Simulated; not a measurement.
# Ca2Ir2O6, a composed functional: a self-consistent calculation at fixed positions

Program: an electronic-structure code (development build), plane waves with its own PAW datasets. The cell matches entry 9010357 of the Crystallography Open Database, at 1.023 times its volume per atom.

## Input

Lengths are in Å, energies in eV and positions fractional. Keys for the starting density, mixing and convergence are left out.

```yaml
crystal:
  lattice:
    - [1.57998959, 4.97884822, 0.0]
    - [1.57998959, -4.97884822, 0.0]
    - [0.0, 0.0, -7.35380969]
  atoms:
    - { symbol: Ca, position: [0.25035, 0.74965, 0.75] }
    - { symbol: Ca, position: [0.74965, 0.25035, 0.25] }
    - { symbol: Ir, position: [0.0, 0.0, 0.0] }
    - { symbol: Ir, position: [0.0, 0.0, 0.5] }
    - { symbol: O, position: [0.92505, 0.07495, 0.75] }
    - { symbol: O, position: [0.07495, 0.92505, 0.25] }
    - { symbol: O, position: [0.62719, 0.37281, 0.94964] }
    - { symbol: O, position: [0.37281, 0.62719, 0.44964] }
    - { symbol: O, position: [0.37281, 0.62719, 0.05036] }
    - { symbol: O, position: [0.62719, 0.37281, 0.55036] }
kpoints:
  mp_grid: { grid: [6, 6, 3], shift: [0.5, 0.5, 0.0] }
magnetization:
  spin_polarized: false
scf:
  occupations: { method: gaussian, width: 0.1036 }
  lower_state_search: "off"
hamiltonian:
  pseudopotentials: { kind: paw }
  xc:
    exchange: { pbe: { weight: 1.0, kappa: 0.922, mu: 0.2643 } }
    correlation: pbe
basis:
  ecutwfc: 420
```

## Result

- Free energy: -31104.4093 eV per cell, -3110.4409 eV per atom (its zero depends on the PAW datasets)
- Energy extrapolated to zero smearing: -31104.3850 eV per cell
- Valence electrons: 90
- k-points at the start of the run: 24
- Spin: not polarised

Electrons near each atom are the smooth valence density's integral over a sphere (radii in Å: Ca 1.40, Ir 1.40, O 0.95). The spheres may overlap, only waves up to 11 Å⁻¹ are summed, and the values aren't ionic charges.

| Atom | Electrons |
|---|---|
| Ca 1 | 8.59 |
| Ca 2 | 8.59 |
| Ir 3 | 16.36 |
| Ir 4 | 16.36 |
| O 5 | 5.76 |
| O 6 | 5.76 |
| O 7 | 5.70 |
| O 8 | 5.70 |
| O 9 | 5.70 |
| O 10 | 5.70 |

Long-wave Fourier components of the smooth valence density, as its integral over the cell times exp(-iG·r), in electrons:

| h k l | d, Å | Re | Im |
|---|---|---|---|
| 1 -1 0 | 4.979 | 17.5 | 0.00 |
| 1 -1 1 | 4.123 | -1.95 | 0.00 |
| 1 -1 -1 | 4.123 | 1.95 | 0.00 |
| 0 0 2 | 3.677 | 16.0 | 0.00 |
| 0 1 0 | 3.012 | 15.1 | 0.00 |
| 1 0 0 | 3.012 | 15.1 | 0.00 |
| 1 -1 2 | 2.958 | 24.8 | 0.00 |
| 1 -1 -2 | 2.958 | 24.8 | 0.00 |
| 0 1 1 | 2.787 | -2.92 | 0.00 |
| 0 1 -1 | 2.787 | 2.92 | 0.00 |
| 1 0 1 | 2.787 | 2.92 | 0.00 |
| 1 0 -1 | 2.787 | -2.92 | 0.00 |
| 2 -2 0 | 2.489 | 7.37 | 0.00 |
| 2 -2 1 | 2.358 | -7.05 | 0.00 |

This state isn't known to be the ground state.
